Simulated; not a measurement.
# Ag4Cd4C4B2N2, a composed functional: a self-consistent calculation at fixed positions

Program: an electronic-structure code (development build), plane waves with its own PAW datasets. The cell is a stack of two films. It was generated, and needn't be a real material.

## Input

Lengths are in Å, energies in eV and positions fractional. Keys for the starting density, mixing and convergence are left out.

```yaml
crystal:
  lattice:
    - [3.41077, -0.099181, 0.006525]
    - [0.099841, -3.428738, 0.037349]
    - [0.03128, -0.177874, 16.414422]
  atoms:
    - { symbol: Ag, position: [0.888068, 0.296378, 0.146546] }
    - { symbol: Ag, position: [0.884095, 0.289758, 0.325424] }
    - { symbol: Ag, position: [0.929153, 0.282346, 0.515126] }
    - { symbol: Ag, position: [0.920417, 0.272785, 0.699002] }
    - { symbol: Cd, position: [0.408925, 0.787781, 0.046734] }
    - { symbol: Cd, position: [0.433803, 0.797925, 0.2347] }
    - { symbol: Cd, position: [0.424469, 0.776811, 0.426786] }
    - { symbol: Cd, position: [0.425075, 0.778526, 0.609398] }
    - { symbol: C, position: [0.79891, 0.564865, 0.791493] }
    - { symbol: C, position: [0.269098, 0.044159, 0.783802] }
    - { symbol: B, position: [0.801584, 0.000738, 0.899108] }
    - { symbol: B, position: [0.274157, 0.518989, 0.901069] }
    - { symbol: "N", position: [0.651441, 0.30807, 0.964099] }
    - { symbol: "N", position: [0.04358, 0.266782, 0.833999] }
    - { symbol: C, position: [0.539197, 0.791421, 0.838692] }
    - { symbol: C, position: [0.053425, 0.757189, 0.963301] }
kpoints:
  mp_grid: { grid: [5, 5, 2], shift: [0.5, 0.0, 0.0] }
magnetization:
  spin_polarized: false
scf:
  occupations: { method: fermi_dirac }
  lower_state_search: "off"
hamiltonian:
  pseudopotentials: { kind: paw }
  xc: { exchange: rpw86, correlation: pbe }
basis:
  ecutwfc: 420
```

## Result

- Free energy: -65850.9528 eV per cell, -4115.6845 eV per atom (its zero depends on the PAW datasets)
- Energy extrapolated to zero smearing: -65850.8888 eV per cell
- Valence electrons: 188
- k-points at the start of the run: 26
- Spin: not polarised

Electrons near each atom are the smooth valence density's integral over a sphere (radii in Å: Ag 1.40, Cd 1.40, C 1.06, B 1.15, N 1.02). The spheres may overlap, only waves up to 11 Å⁻¹ are summed, and the values aren't ionic charges.

| Atom | Electrons |
|---|---|
| Ag 1 | 18.15 |
| Ag 2 | 18.15 |
| Ag 3 | 18.18 |
| Ag 4 | 18.77 |
| Cd 5 | 19.28 |
| Cd 6 | 18.90 |
| Cd 7 | 18.86 |
| Cd 8 | 18.86 |
| C 9 | 4.63 |
| C 10 | 4.59 |
| B 11 | 4.15 |
| B 12 | 3.83 |
| N 13 | 4.92 |
| N 14 | 5.75 |
| C 15 | 4.87 |
| C 16 | 4.35 |

Long-wave Fourier components of the smooth valence density, as its integral over the cell times exp(-iG·r), in electrons:

| h k l | d, Å | Re | Im |
|---|---|---|---|
| 0 0 1 | 16.412 | -14.1 | -12.9 |
| 0 0 2 | 8.206 | -0.99 | -14.6 |
| 0 0 3 | 5.471 | 2.34 | -2.27 |
| 0 0 4 | 4.103 | 3.37 | 0.29 |
| 0 1 0 | 3.424 | -0.05 | 2.06 |
| 1 0 0 | 3.406 | -4.34 | 5.13 |
| 0 1 1 | 3.366 | 8.55 | 5.26 |
| 0 1 -1 | 3.337 | -6.57 | 6.28 |
| 1 0 1 | 3.337 | -3.19 | 8.95 |
| 1 0 -1 | 3.333 | -6.12 | -12.6 |
| 0 0 5 | 3.282 | 1.72 | -10.7 |
| 0 1 2 | 3.184 | 2.31 | 16.6 |
| 1 0 2 | 3.149 | -14.8 | -8.74 |
| 1 0 -2 | 3.143 | -12.3 | -12.3 |

This state isn't known to be the ground state.
